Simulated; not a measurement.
# Al4Ti2, PBE: a self-consistent calculation at fixed positions

Program: an electronic-structure code (development build), plane waves with its own PAW datasets. The cell is strained, with displaced atoms. It was generated, and needn't be a real material.

## Input

Lengths are in Å, energies in eV and positions fractional. Keys for the starting density, mixing and convergence are left out.

```yaml
crystal:
  lattice:
    - [0.016655, 4.065208, 0.023378]
    - [5.951984, -2.007165, -0.02527]
    - [0.009054, -0.023805, -4.018449]
  atoms:
    - { symbol: Al, position: [0.002164, 0.999261, 0.031926] }
    - { symbol: Al, position: [0.173894, 0.342885, 0.50011] }
    - { symbol: Al, position: [0.830128, 0.645222, 0.515579] }
    - { symbol: Ti, position: [0.330954, 0.719989, 0.954134] }
    - { symbol: Ti, position: [0.666781, 0.299324, 0.967259] }
    - { symbol: Al, position: [0.523643, 0.994189, 0.487855] }
kpoints:
  mp_grid: { grid: [5, 3, 5], shift: [0.0, 0.0, 0.0] }
magnetization:
  spin_polarized: false
scf:
  occupations: { method: fermi_dirac }
  lower_state_search: "off"
hamiltonian:
  pseudopotentials: { kind: paw }
  xc: pbe
basis:
  ecutwfc: 420
```

## Result

- Free energy: -7151.1789 eV per cell, -1191.8632 eV per atom (its zero depends on the PAW datasets)
- Energy extrapolated to zero smearing: -7151.1277 eV per cell
- Valence electrons: 36
- k-points at the start of the run: 38
- Spin: not polarised

Electrons near each atom are the smooth valence density's integral over a sphere (radii in Å: Al 1.40, Ti 1.40). The spheres may overlap, only waves up to 11 Å⁻¹ are summed, and the values aren't ionic charges.

| Atom | Electrons |
|---|---|
| Al 1 | 2.35 |
| Al 2 | 2.21 |
| Al 3 | 2.25 |
| Ti 4 | 11.02 |
| Ti 5 | 10.94 |
| Al 6 | 2.39 |

Long-wave Fourier components of the smooth valence density, as its integral over the cell times exp(-iG·r), in electrons:

| h k l | d, Å | Re | Im |
|---|---|---|---|
| 0 1 0 | 5.960 | -3.41 | 0.32 |
| 0 0 1 | 4.018 | 14.8 | 4.21 |
| 1 0 0 | 3.857 | -7.50 | 0.06 |
| 1 -1 0 | 3.837 | -11.6 | -0.72 |
| 0 1 1 | 3.339 | -3.59 | -1.10 |
| 0 1 -1 | 3.325 | -2.10 | 1.27 |
| 0 2 0 | 2.980 | -11.9 | 1.58 |
| 1 1 0 | 2.853 | 12.6 | -0.71 |
| 1 -2 0 | 2.830 | 10.8 | 1.67 |
| 1 0 -1 | 2.796 | -6.61 | 1.69 |
| 1 -1 -1 | 2.793 | -9.00 | 1.69 |
| 1 0 1 | 2.769 | -5.64 | -1.65 |
| 1 -1 1 | 2.758 | -9.24 | -3.26 |
| 0 2 1 | 2.399 | -9.95 | -1.29 |

This state isn't known to be the ground state.
